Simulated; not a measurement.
# P2Rb2H4O8, LDA: a self-consistent calculation at fixed positions

Program: an electronic-structure code (development build), plane waves with its own PAW datasets. The cell is strained, with displaced atoms. It was generated, and needn't be a real material.

## Input

Lengths are in Å, energies in eV and positions fractional. Keys for the starting density, mixing and convergence are left out.

```yaml
crystal:
  lattice:
    - [6.17777, -0.02587, 4.555028]
    - [-0.020603, 6.189455, -0.00734]
    - [-1.57048, -0.000136, 4.53541]
  atoms:
    - { symbol: P, position: [0.246525, 0.755736, 0.285274] }
    - { symbol: P, position: [0.765549, 0.252312, 0.742014] }
    - { symbol: Rb, position: [0.25242, 0.245533, 0.771788] }
    - { symbol: Rb, position: [0.728389, 0.750432, 0.215595] }
    - { symbol: H, position: [0.404919, 0.746205, 0.794859] }
    - { symbol: H, position: [0.579294, 0.244997, 0.20369] }
    - { symbol: O, position: [0.396879, 0.750285, 0.010818] }
    - { symbol: O, position: [0.603316, 0.253372, 0.993801] }
    - { symbol: O, position: [0.335016, 0.754675, 0.526374] }
    - { symbol: O, position: [0.662125, 0.269673, 0.482885] }
    - { symbol: H, position: [0.999398, 0.50133, 0.492046] }
    - { symbol: H, position: [0.989786, 0.997176, 0.51233] }
    - { symbol: O, position: [0.129127, 0.545353, 0.287188] }
    - { symbol: O, position: [0.873428, 0.050793, 0.719108] }
    - { symbol: O, position: [0.867914, 0.46121, 0.705138] }
    - { symbol: O, position: [0.139311, 0.952479, 0.278329] }
kpoints:
  mp_grid: { grid: [3, 3, 4], shift: [0.5, 0.0, 0.5] }
magnetization:
  spin_polarized: false
scf:
  occupations: { method: fermi_dirac }
  lower_state_search: "off"
hamiltonian:
  pseudopotentials: { kind: paw }
  xc: lda
basis:
  ecutwfc: 420
```

## Result

- Free energy: -12305.8789 eV per cell, -769.1174 eV per atom (its zero depends on the PAW datasets)
- Energy extrapolated to zero smearing: -12305.8789 eV per cell
- Valence electrons: 80
- k-points at the start of the run: 18
- Spin: not polarised

Electrons near each atom are the smooth valence density's integral over a sphere (radii in Å: P 1.39, Rb 1.40, H 0.66, O 0.95). The spheres may overlap, only waves up to 11 Å⁻¹ are summed, and the values aren't ionic charges.

| Atom | Electrons |
|---|---|
| P 1 | 10.48 |
| P 2 | 10.20 |
| Rb 3 | 7.43 |
| Rb 4 | 7.43 |
| H 5 | 0.91 |
| H 6 | 1.01 |
| O 7 | 6.10 |
| O 8 | 6.14 |
| O 9 | 5.90 |
| O 10 | 5.73 |
| H 11 | 0.79 |
| H 12 | 0.72 |
| O 13 | 5.89 |
| O 14 | 5.98 |
| O 15 | 5.97 |
| O 16 | 5.94 |

Long-wave Fourier components of the smooth valence density, as its integral over the cell times exp(-iG·r), in electrons:

| h k l | d, Å | Re | Im |
|---|---|---|---|
| 1 0 0 | 7.328 | -0.01 | -0.41 |
| 0 1 0 | 6.189 | -0.56 | 0.16 |
| 1 -1 0 | 4.745 | -14.5 | -0.65 |
| 1 1 0 | 4.712 | 14.6 | -2.33 |
| 0 0 1 | 4.582 | -4.37 | 0.17 |
| 1 0 1 | 4.539 | -15.4 | 1.73 |
| 0 1 1 | 3.687 | 19.3 | 0.23 |
| 0 1 -1 | 3.679 | -17.1 | 0.07 |
| 1 -1 1 | 3.664 | 1.64 | 1.33 |
| 2 0 0 | 3.664 | -16.6 | -0.92 |
| 1 1 1 | 3.656 | -1.01 | 0.87 |
| 1 0 -1 | 3.451 | -0.16 | -0.40 |
| 2 0 1 | 3.397 | -16.7 | -0.35 |
| 2 -1 0 | 3.163 | 10.9 | 1.01 |

This state isn't known to be the ground state.
